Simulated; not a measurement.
# Sn4Zn3Ba2Cd, PBE: a self-consistent calculation at fixed positions

Program: an electronic-structure code (development build), plane waves with its own PAW datasets. The cell is a crystal's, with a point defect. It was generated, and needn't be a real material.

## Input

Lengths are in Å, energies in eV and positions fractional. Keys for the starting density, mixing and convergence are left out.

```yaml
crystal:
  lattice:
    - [4.857391, -0.009011, 0.017149]
    - [-0.009011, 4.806636, -0.027481]
    - [0.041428, -0.066388, 11.578138]
  atoms:
    - { symbol: Sn, position: [0.983597, 0.498065, 0.863413] }
    - { symbol: Sn, position: [0.501861, 4.9e-05, 0.134422] }
    - { symbol: Zn, position: [0.979867, 0.512952, 0.607826] }
    - { symbol: Zn, position: [0.494658, 0.019319, 0.379485] }
    - { symbol: Ba, position: [0.980995, 0.510053, 0.253317] }
    - { symbol: Ba, position: [0.500667, 0.002557, 0.761442] }
    - { symbol: Sn, position: [0.006565, 0.99425, 0.506087] }
    - { symbol: Sn, position: [0.517051, 0.495292, 0.493045] }
    - { symbol: Cd, position: [0.99311, 0.018036, 0.991944] }
    - { symbol: Zn, position: [0.506147, 0.503841, 0.00288] }
kpoints:
  mp_grid: { grid: [4, 4, 2], shift: [0.0, 0.5, 0.5] }
magnetization:
  spin_polarized: false
scf:
  occupations: { method: cold, width: 0.2064 }
  lower_state_search: "off"
hamiltonian:
  pseudopotentials: { kind: paw }
  xc: pbe
basis:
  ecutwfc: 420
```

## Result

- Free energy: -54211.2522 eV per cell, -5421.1252 eV per atom (its zero depends on the PAW datasets)
- Energy extrapolated to zero smearing: -54211.2570 eV per cell
- Valence electrons: 132
- k-points at the start of the run: 16
- Spin: not polarised

Electrons near each atom are the smooth valence density's integral over a sphere (radii in Å: Sn 1.40, Zn 1.40, Ba 1.40, Cd 1.40). The spheres may overlap, only waves up to 11 Å⁻¹ are summed, and the values aren't ionic charges.

| Atom | Electrons |
|---|---|
| Sn 1 | 12.29 |
| Sn 2 | 12.27 |
| Zn 3 | 11.30 |
| Zn 4 | 11.25 |
| Ba 5 | 7.38 |
| Ba 6 | 7.37 |
| Sn 7 | 12.29 |
| Sn 8 | 12.32 |
| Cd 9 | 18.79 |
| Zn 10 | 11.10 |

Long-wave Fourier components of the smooth valence density, as its integral over the cell times exp(-iG·r), in electrons:

| h k l | d, Å | Re | Im |
|---|---|---|---|
| 0 0 1 | 11.577 | 4.84 | 0.10 |
| 0 0 2 | 5.789 | 37.4 | 3.06 |
| 1 0 0 | 4.857 | 6.50 | 4.87 |
| 0 1 0 | 4.806 | 6.46 | -1.83 |
| 1 0 1 | 4.490 | 4.14 | 20.0 |
| 1 0 -1 | 4.468 | 6.24 | -19.1 |
| 0 1 -1 | 4.457 | 8.22 | 14.2 |
| 0 1 1 | 4.421 | 6.76 | -17.3 |
| 0 0 3 | 3.859 | -1.46 | 2.68 |
| 1 0 2 | 3.734 | 7.45 | 1.56 |
| 0 1 -2 | 3.719 | 2.31 | -1.65 |
| 1 0 -2 | 3.708 | 6.64 | 0.73 |
| 0 1 2 | 3.677 | 6.69 | -1.35 |
| 1 -1 0 | 3.423 | -2.58 | -4.59 |

This state isn't known to be the ground state.
